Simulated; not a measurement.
# YKS2, HSE06: a self-consistent calculation at fixed positions

Program: an electronic-structure code (development build), plane waves with its own PAW datasets. The cell is strained, with displaced atoms. It was generated, and needn't be a real material.

## Input

Lengths are in Å, energies in eV and positions fractional. Keys for the starting density, mixing and convergence are left out.

```yaml
crystal:
  lattice:
    - [3.965407, 0.001438, 0.003878]
    - [-1.981458, 3.446938, -8.0e-06]
    - [0.006204, -2.294389, 7.256584]
  atoms:
    - { symbol: "Y", position: [0.446461, 0.981609, 0.481244] }
    - { symbol: K, position: [0.100589, 0.020844, 0.980277] }
    - { symbol: S, position: [0.177047, 0.361487, 0.655232] }
    - { symbol: S, position: [0.726572, 0.583013, 0.304544] }
kpoints:
  mp_grid: { grid: [3, 4, 2], shift: [0, 0, 0] }
magnetization:
  spin_polarized: false
scf:
  occupations: { method: cold, width: 0.0239 }
hamiltonian:
  pseudopotentials: { kind: paw }
  xc: hse06
basis:
  ecutwfc: 420
```

## Result

The hybrid ran on the mesh above. Its free energy and density were then corrected to a 5×6×3 mesh, by adding the change that a PBE run showed between the two meshes.

- Free energy: -7202.0013 eV per cell, -1800.5003 eV per atom (its zero depends on the PAW datasets)
- Valence electrons: 32
- k-points at the start of the run: 14
- Spin: not polarised

Electrons near each atom are the smooth valence density's integral over a sphere (radii in Å: Y 1.40, K 1.40, S 1.32). The spheres may overlap, only waves up to 11 Å⁻¹ are summed, and the values aren't ionic charges.

| Atom | Electrons |
|---|---|
| Y 1 | 9.05 |
| K 2 | 7.86 |
| S 3 | 5.56 |
| S 4 | 5.53 |

Long-wave Fourier components of the smooth valence density, as the integral over the cell of the density times exp(-iG·r), in electrons:

| h k l | d, Å | Re | Im |
|---|---|---|---|
| 0 0 1 | 7.258 | -6.30 | -0.74 |
| 0 0 2 | 3.629 | 7.66 | 1.84 |
| 0 1 -1 | 3.405 | -2.03 | -1.47 |
| 1 0 0 | 3.398 | -0.09 | -4.98 |
| 1 -1 0 | 3.394 | 2.56 | -3.57 |
| 0 1 0 | 3.288 | 6.38 | -0.90 |
| 1 -1 1 | 3.278 | 4.42 | -1.68 |
| 1 0 -1 | 3.277 | 3.70 | -3.55 |
| 0 1 -2 | 2.911 | 14.7 | -2.82 |
| 1 0 1 | 2.910 | 12.7 | 1.58 |
| 1 -1 -1 | 2.904 | 11.7 | -2.37 |
| 0 1 1 | 2.704 | 3.90 | 0.10 |
| 1 -1 2 | 2.699 | 1.82 | -2.58 |
| 1 0 -2 | 2.696 | 1.38 | -3.83 |

This state isn't known to be the ground state.
